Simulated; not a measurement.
# Cd6S8P2, PBE: a self-consistent calculation at fixed positions

Program: an electronic-structure code (development build), plane waves with its own PAW datasets. The cell is a known structure type with other elements put in, at an estimated volume. It was generated, and needn't be a real material.

## Input

Lengths are in Å, energies in eV and positions fractional. Keys for the starting density, mixing and convergence are left out.

```yaml
crystal:
  lattice:
    - [7.872918, 0.0, 0.0]
    - [0.0, 7.060609, 0.0]
    - [0.0, 0.0, 6.698209]
  atoms:
    - { symbol: Cd, position: [0.0, 0.645, 0.1202] }
    - { symbol: Cd, position: [0.5, 0.355, 0.6202] }
    - { symbol: S, position: [0.0, 0.3068, 0.2818] }
    - { symbol: S, position: [0.5, 0.6932, 0.7818] }
    - { symbol: S, position: [0.0, 0.5781, 0.7234] }
    - { symbol: S, position: [0.5, 0.4219, 0.2234] }
    - { symbol: S, position: [0.7193, 0.8426, 0.1926] }
    - { symbol: S, position: [0.7807, 0.1574, 0.6926] }
    - { symbol: S, position: [0.2807, 0.8426, 0.1926] }
    - { symbol: S, position: [0.2193, 0.1574, 0.6926] }
    - { symbol: Cd, position: [0.72864, 0.20168, 0.07035] }
    - { symbol: Cd, position: [0.77136, 0.79832, 0.57035] }
    - { symbol: Cd, position: [0.27136, 0.20168, 0.07035] }
    - { symbol: Cd, position: [0.22864, 0.79832, 0.57035] }
    - { symbol: P, position: [0.0, 0.3052, 0.5958] }
    - { symbol: P, position: [0.5, 0.6948, 0.0958] }
kpoints:
  mp_grid: { grid: [3, 3, 3], shift: [0.0, 0.0, 0.5] }
magnetization:
  spin_polarized: false
scf:
  occupations: { method: fermi_dirac }
  lower_state_search: "off"
hamiltonian:
  pseudopotentials: { kind: paw }
  xc: pbe
basis:
  ecutwfc: 420
```

## Result

- Free energy: -58255.0089 eV per cell, -3640.9381 eV per atom (its zero depends on the PAW datasets)
- Energy extrapolated to zero smearing: -58254.8745 eV per cell
- Valence electrons: 178
- k-points at the start of the run: 8
- Spin: not polarised

Electrons near each atom are the smooth valence density's integral over a sphere (radii in Å: Cd 1.40, S 1.32, P 1.39). The spheres may overlap, only waves up to 11 Å⁻¹ are summed, and the values aren't ionic charges.

| Atom | Electrons |
|---|---|
| Cd 1 | 18.68 |
| Cd 2 | 18.68 |
| S 3 | 5.45 |
| S 4 | 5.45 |
| S 5 | 5.45 |
| S 6 | 5.45 |
| S 7 | 5.43 |
| S 8 | 5.43 |
| S 9 | 5.43 |
| S 10 | 5.43 |
| Cd 11 | 18.69 |
| Cd 12 | 18.69 |
| Cd 13 | 18.69 |
| Cd 14 | 18.69 |
| P 15 | 5.27 |
| P 16 | 5.27 |

Long-wave Fourier components of the smooth valence density, as its integral over the cell times exp(-iG·r), in electrons:

| h k l | d, Å | Re | Im |
|---|---|---|---|
| 0 1 0 | 7.061 | -4.64 | 0.00 |
| 1 1 0 | 5.256 | 0.00 | 22.3 |
| 1 -1 0 | 5.256 | 0.00 | -22.3 |
| 1 0 1 | 5.102 | 6.55 | -12.4 |
| 1 0 -1 | 5.102 | 6.55 | 12.4 |
| 0 1 1 | 4.859 | -4.23 | -27.6 |
| 0 1 -1 | 4.859 | 4.23 | -27.6 |
| 1 1 1 | 4.135 | -13.8 | 10.8 |
| 1 1 -1 | 4.135 | -13.8 | -10.8 |
| 1 -1 1 | 4.135 | -13.8 | 10.8 |
| 1 -1 -1 | 4.135 | -13.8 | -10.8 |
| 2 0 0 | 3.937 | -22.5 | 0.00 |
| 0 2 0 | 3.530 | -66.0 | 0.00 |
| 2 1 0 | 3.438 | -50.5 | 0.00 |

This state isn't known to be the ground state.
